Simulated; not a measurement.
# Pb2Sc4, a composed functional: a self-consistent calculation at fixed positions

Program: an electronic-structure code (development build), plane waves with its own PAW datasets. The cell is a known structure type with other elements put in, at an estimated volume. It was generated, and needn't be a real material.

## Input

Lengths are in Å, energies in eV and positions fractional. Keys for the starting density, mixing and convergence are left out.

```yaml
crystal:
  lattice:
    - [5.690151, 0.0, 0.0]
    - [0.0, 5.690151, 0.0]
    - [0.0, 0.0, 3.829584]
  atoms:
    - { symbol: Pb, position: [0.0, 0.0, 0.0] }
    - { symbol: Pb, position: [0.5, 0.5, 0.5] }
    - { symbol: Sc, position: [0.3053, 0.3053, 0.0] }
    - { symbol: Sc, position: [0.1947, 0.8053, 0.5] }
    - { symbol: Sc, position: [0.6947, 0.6947, 0.0] }
    - { symbol: Sc, position: [0.8053, 0.1947, 0.5] }
kpoints:
  mp_grid: { grid: [3, 3, 5], shift: [0.5, 0.5, 0.5] }
magnetization:
  spin_polarized: false
scf:
  occupations: { method: fermi_dirac }
  lower_state_search: "off"
hamiltonian:
  pseudopotentials: { kind: paw }
  xc: { exchange: rpbe, correlation: none }
basis:
  ecutwfc: 420
```

## Result

- Free energy: -32019.2648 eV per cell, -5336.5441 eV per atom (its zero depends on the PAW datasets)
- Energy extrapolated to zero smearing: -32019.1246 eV per cell
- Valence electrons: 72
- k-points at the start of the run: 9
- Spin: not polarised

Electrons near each atom are the smooth valence density's integral over a sphere (radii in Å: Pb 1.40, Sc 1.40). The spheres may overlap, only waves up to 11 Å⁻¹ are summed, and the values aren't ionic charges.

| Atom | Electrons |
|---|---|
| Pb 1 | 13.01 |
| Pb 2 | 13.01 |
| Sc 3 | 10.04 |
| Sc 4 | 10.04 |
| Sc 5 | 10.04 |
| Sc 6 | 10.04 |

Long-wave Fourier components of the smooth valence density, as its integral over the cell times exp(-iG·r), in electrons:

| h k l | d, Å | Re | Im |
|---|---|---|---|
| 1 1 0 | 4.024 | 23.1 | 0.00 |
| 1 -1 0 | 4.024 | 23.1 | 0.00 |
| 0 1 1 | 3.177 | 6.83 | 0.00 |
| 0 1 -1 | 3.177 | 6.83 | 0.00 |
| 1 0 1 | 3.177 | 6.83 | 0.00 |
| 1 0 -1 | 3.177 | 6.83 | 0.00 |
| 0 2 0 | 2.845 | -4.41 | 0.00 |
| 2 0 0 | 2.845 | -4.41 | 0.00 |
| 1 1 1 | 2.774 | -20.9 | 0.00 |
| 1 1 -1 | 2.774 | -20.9 | 0.00 |
| 1 -1 1 | 2.774 | 20.9 | 0.00 |
| 1 -1 -1 | 2.774 | 20.9 | 0.00 |
| 1 2 0 | 2.545 | 13.0 | 0.00 |
| 1 -2 0 | 2.545 | -13.0 | 0.00 |

This state isn't known to be the ground state.
